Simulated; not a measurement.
# Ir2Li2Sn8, a composed functional: a self-consistent calculation at fixed positions

Program: an electronic-structure code (development build), plane waves with its own PAW datasets. The cell is a slab in vacuum. It was generated, and needn't be a real material.

## Input

Lengths are in Å, energies in eV and positions fractional. Keys for the starting density, mixing and convergence are left out.

```yaml
crystal:
  lattice:
    - [6.319512, 0.0, 0.0]
    - [0.053919, -6.419344, 0.0]
    - [0.0, 0.0, 21.05368351]
  atoms:
    - { symbol: Ir, position: [0.44744, 0.447379, 0.46452771] }
    - { symbol: Ir, position: [0.918611, 0.936631, 0.46952841] }
    - { symbol: Li, position: [0.428336, 0.468283, 0.59483369] }
    - { symbol: Li, position: [0.933085, 0.964115, 0.59627017] }
    - { symbol: Sn, position: [0.595725, 0.786946, 0.40876374] }
    - { symbol: Sn, position: [0.104633, 0.59112, 0.40848834] }
    - { symbol: Sn, position: [0.280168, 0.095324, 0.40372983] }
    - { symbol: Sn, position: [0.768404, 0.272498, 0.40970617] }
    - { symbol: Sn, position: [0.580734, 0.097705, 0.52656833] }
    - { symbol: Sn, position: [0.100435, 0.299251, 0.52668111] }
    - { symbol: Sn, position: [0.261271, 0.806952, 0.52281175] }
    - { symbol: Sn, position: [0.75713, 0.618544, 0.53014085] }
kpoints:
  mp_grid: { grid: [3, 3, 1], shift: [0.0, 0.0, 0.0] }
magnetization:
  spin_polarized: false
scf:
  occupations: { method: fermi_dirac, width: 0.0221 }
  lower_state_search: "off"
hamiltonian:
  pseudopotentials: { kind: paw }
  xc: { exchange: r2scan, correlation: pbesol }
efield:
  axis: 3
  dipole_correction: true
basis:
  ecutwfc: 500
```

## Result

- Free energy: -72716.0029 eV per cell, -6059.6669 eV per atom (its zero depends on the PAW datasets)
- Energy extrapolated to zero smearing: -72715.9994 eV per cell
- Valence electrons: 152
- k-points at the start of the run: 5
- Spin: not polarised

Electrons near each atom are the smooth valence density's integral over a sphere (radii in Å: Ir 1.40, Li 1.40, Sn 1.40). The spheres may overlap, only waves up to 11 Å⁻¹ are summed, and the values aren't ionic charges.

| Atom | Electrons |
|---|---|
| Ir 1 | 16.35 |
| Ir 2 | 16.37 |
| Li 3 | 2.64 |
| Li 4 | 2.64 |
| Sn 5 | 12.41 |
| Sn 6 | 12.31 |
| Sn 7 | 12.28 |
| Sn 8 | 12.37 |
| Sn 9 | 12.45 |
| Sn 10 | 12.36 |
| Sn 11 | 12.47 |
| Sn 12 | 12.44 |

Long-wave Fourier components of the smooth valence density, as its integral over the cell times exp(-iG·r), in electrons:

| h k l | d, Å | Re | Im |
|---|---|---|---|
| 0 0 1 | 21.054 | -139 | -24.7 |
| 0 0 2 | 10.527 | 103 | 39.0 |
| 0 0 3 | 7.018 | -59.1 | -37.6 |
| 0 1 0 | 6.419 | 2.03 | 1.59 |
| 1 0 0 | 6.319 | -3.47 | 0.81 |
| 0 1 1 | 6.140 | -2.28 | -2.00 |
| 0 1 -1 | 6.140 | -1.36 | -1.44 |
| 1 0 1 | 6.053 | 2.49 | 0.20 |
| 1 0 -1 | 6.053 | 3.69 | -2.26 |
| 0 1 2 | 5.481 | 2.03 | 2.18 |
| 0 1 -2 | 5.481 | 0.72 | 1.84 |
| 1 0 2 | 5.418 | -1.44 | -0.58 |
| 1 0 -2 | 5.418 | -2.74 | 3.54 |
| 0 0 4 | 5.263 | 20.4 | 22.4 |

This state isn't known to be the ground state.
